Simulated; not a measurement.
# Li4Y4O8, a composed functional: a self-consistent calculation at fixed positions

Program: an electronic-structure code (development build), plane waves with its own PAW datasets. The cell is disordered. It was generated, and needn't be a real material.

## Input

Lengths are in Å, energies in eV and positions fractional. Keys for the starting density, mixing and convergence are left out.

```yaml
crystal:
  lattice:
    - [5.739273, 0.347689, 5.426276]
    - [0.0256, 4.919738, -0.839634]
    - [-2.570824, -0.091844, 5.299165]
  atoms:
    - { symbol: Li, position: [0.55846, 0.233443, 0.547215] }
    - { symbol: Li, position: [0.17435, 0.804603, 0.397465] }
    - { symbol: Li, position: [0.78956, 0.40058, 0.220902] }
    - { symbol: Li, position: [0.660932, 0.838464, 0.241422] }
    - { symbol: "Y", position: [0.814389, 0.92596, 0.626363] }
    - { symbol: "Y", position: [0.397494, 0.739578, 0.677194] }
    - { symbol: "Y", position: [0.492252, 0.219642, 0.059272] }
    - { symbol: "Y", position: [0.124323, 0.229162, 0.827261] }
    - { symbol: O, position: [0.855474, 0.434336, 0.538584] }
    - { symbol: O, position: [0.425624, 0.759963, 0.158759] }
    - { symbol: O, position: [0.99407, 0.653519, 0.067998] }
    - { symbol: O, position: [0.119256, 0.331173, 0.4381] }
    - { symbol: O, position: [0.036314, 0.09847, 0.256122] }
    - { symbol: O, position: [0.898111, 0.896624, 0.98755] }
    - { symbol: O, position: [0.277502, 0.551906, 0.062097] }
    - { symbol: O, position: [0.221549, 0.944974, 0.075176] }
kpoints:
  mp_grid: { grid: [3, 4, 3], shift: [0.5, 0.5, 0.0] }
magnetization:
  spin_polarized: false
scf:
  occupations: { method: fermi_dirac }
  lower_state_search: "off"
hamiltonian:
  pseudopotentials: { kind: paw }
  xc: { exchange: pbe, correlation: pbe }
basis:
  ecutwfc: 420
```

## Result

- Free energy: -20742.0503 eV per cell, -1296.3781 eV per atom (its zero depends on the PAW datasets)
- Energy extrapolated to zero smearing: -20741.8965 eV per cell
- Valence electrons: 104
- k-points at the start of the run: 18
- Spin: not polarised

Electrons near each atom are the smooth valence density's integral over a sphere (radii in Å: Li 1.40, Y 1.40, O 0.95). The spheres may overlap, only waves up to 11 Å⁻¹ are summed, and the values aren't ionic charges.

| Atom | Electrons |
|---|---|
| Li 1 | 3.01 |
| Li 2 | 3.13 |
| Li 3 | 3.04 |
| Li 4 | 3.13 |
| Y 5 | 8.88 |
| Y 6 | 8.98 |
| Y 7 | 8.90 |
| Y 8 | 8.91 |
| O 9 | 5.45 |
| O 10 | 5.53 |
| O 11 | 5.47 |
| O 12 | 5.44 |
| O 13 | 5.43 |
| O 14 | 5.52 |
| O 15 | 5.54 |
| O 16 | 5.55 |

Long-wave Fourier components of the smooth valence density, as the integral over the cell of the density times exp(-iG·r), in electrons:

| h k l | d, Å | Re | Im |
|---|---|---|---|
| 1 0 0 | 7.541 | 9.88 | -11.5 |
| 0 0 1 | 5.551 | 11.1 | -4.91 |
| 1 0 1 | 5.268 | -6.87 | -13.2 |
| 0 1 0 | 4.918 | 7.69 | 2.87 |
| 1 -1 0 | 4.155 | 2.13 | 9.18 |
| 1 1 0 | 4.084 | 1.71 | -2.61 |
| 0 1 -1 | 4.004 | 3.84 | 3.13 |
| 1 0 -1 | 3.951 | 1.14 | -11.4 |
| 1 -1 1 | 3.925 | -3.92 | -5.45 |
| 2 0 0 | 3.770 | 5.04 | 8.00 |
| 2 0 1 | 3.657 | 0.48 | -3.54 |
| 0 1 1 | 3.425 | 5.41 | 6.14 |
| 1 1 1 | 3.337 | 0.91 | 7.24 |
| 1 1 -1 | 3.245 | 4.43 | 13.4 |

This state isn't known to be the ground state.
